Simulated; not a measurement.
# Ga2O6Na4, r2SCAN: a self-consistent calculation at fixed positions

Program: an electronic-structure code (development build), plane waves with its own PAW datasets. The cell is a known structure type with other elements put in, then strained and with its atoms displaced. It was generated, and needn't be a real material.

## Input

Lengths are in Å, energies in eV and positions fractional. Keys for the starting density, mixing and convergence are left out.

```yaml
crystal:
  lattice:
    - [0.159634, 6.104215, 0.148885]
    - [5.151303, -2.91382, -0.175612]
    - [0.093313, -0.11896, -4.765466]
  atoms:
    - { symbol: Ga, position: [0.149617, 0.971562, 0.418155] }
    - { symbol: Ga, position: [0.822441, 0.005041, 0.94261] }
    - { symbol: O, position: [0.445041, 0.243203, 0.524133] }
    - { symbol: O, position: [0.583786, 0.730163, 0.032726] }
    - { symbol: O, position: [0.18205, 0.721638, 0.507291] }
    - { symbol: O, position: [0.858161, 0.257257, 0.993582] }
    - { symbol: Na, position: [0.507702, 0.337542, 0.018502] }
    - { symbol: Na, position: [0.468106, 0.671712, 0.510191] }
    - { symbol: Na, position: [0.197543, 0.644886, 0.965388] }
    - { symbol: Na, position: [0.824186, 0.32498, 0.526814] }
    - { symbol: O, position: [0.042453, 0.008653, 0.102481] }
    - { symbol: O, position: [0.917436, 0.008675, 0.571303] }
kpoints:
  mp_grid: { grid: [4, 4, 4], shift: [0.5, 0.5, 0.0] }
magnetization:
  spin_polarized: false
scf:
  occupations: { method: fermi_dirac, width: 0.0217 }
  lower_state_search: "off"
hamiltonian:
  pseudopotentials: { kind: paw }
  xc: r2scan
basis:
  ecutwfc: 500
```

## Result

- Free energy: -16940.9717 eV per cell, -1411.7476 eV per atom (its zero depends on the PAW datasets)
- Energy extrapolated to zero smearing: -16940.9570 eV per cell
- Valence electrons: 98
- k-points at the start of the run: 32
- Spin: not polarised

Electrons near each atom are the smooth valence density's integral over a sphere (radii in Å: Ga 1.40, O 0.95, Na 1.40). The spheres may overlap, only waves up to 11 Å⁻¹ are summed, and the values aren't ionic charges.

| Atom | Electrons |
|---|---|
| Ga 1 | 15.06 |
| Ga 2 | 16.96 |
| O 3 | 5.63 |
| O 4 | 5.81 |
| O 5 | 5.88 |
| O 6 | 6.03 |
| Na 7 | 8.44 |
| Na 8 | 8.74 |
| Na 9 | 8.51 |
| Na 10 | 8.63 |
| O 11 | 6.12 |
| O 12 | 5.78 |

Long-wave Fourier components of the smooth valence density, as its integral over the cell times exp(-iG·r), in electrons:

| h k l | d, Å | Re | Im |
|---|---|---|---|
| 1 0 0 | 5.391 | 7.90 | 0.89 |
| 0 1 0 | 5.223 | 15.1 | 0.34 |
| 1 -1 0 | 5.143 | 5.33 | 6.22 |
| 0 0 1 | 4.758 | -0.17 | 0.35 |
| 1 0 -1 | 3.610 | 6.88 | 13.9 |
| 1 -1 -1 | 3.608 | 13.8 | 20.4 |
| 0 1 1 | 3.591 | 0.06 | -5.71 |
| 1 0 1 | 3.526 | -8.00 | 12.7 |
| 0 1 -1 | 3.448 | -2.76 | 0.80 |
| 1 -1 1 | 3.388 | -4.92 | 9.00 |
| 1 1 0 | 3.096 | 39.1 | 2.47 |
| 2 -1 0 | 3.046 | -24.9 | 5.29 |
| 1 -2 0 | 2.955 | 35.4 | -0.92 |
| 2 0 0 | 2.695 | 3.13 | 3.01 |

This state isn't known to be the ground state.
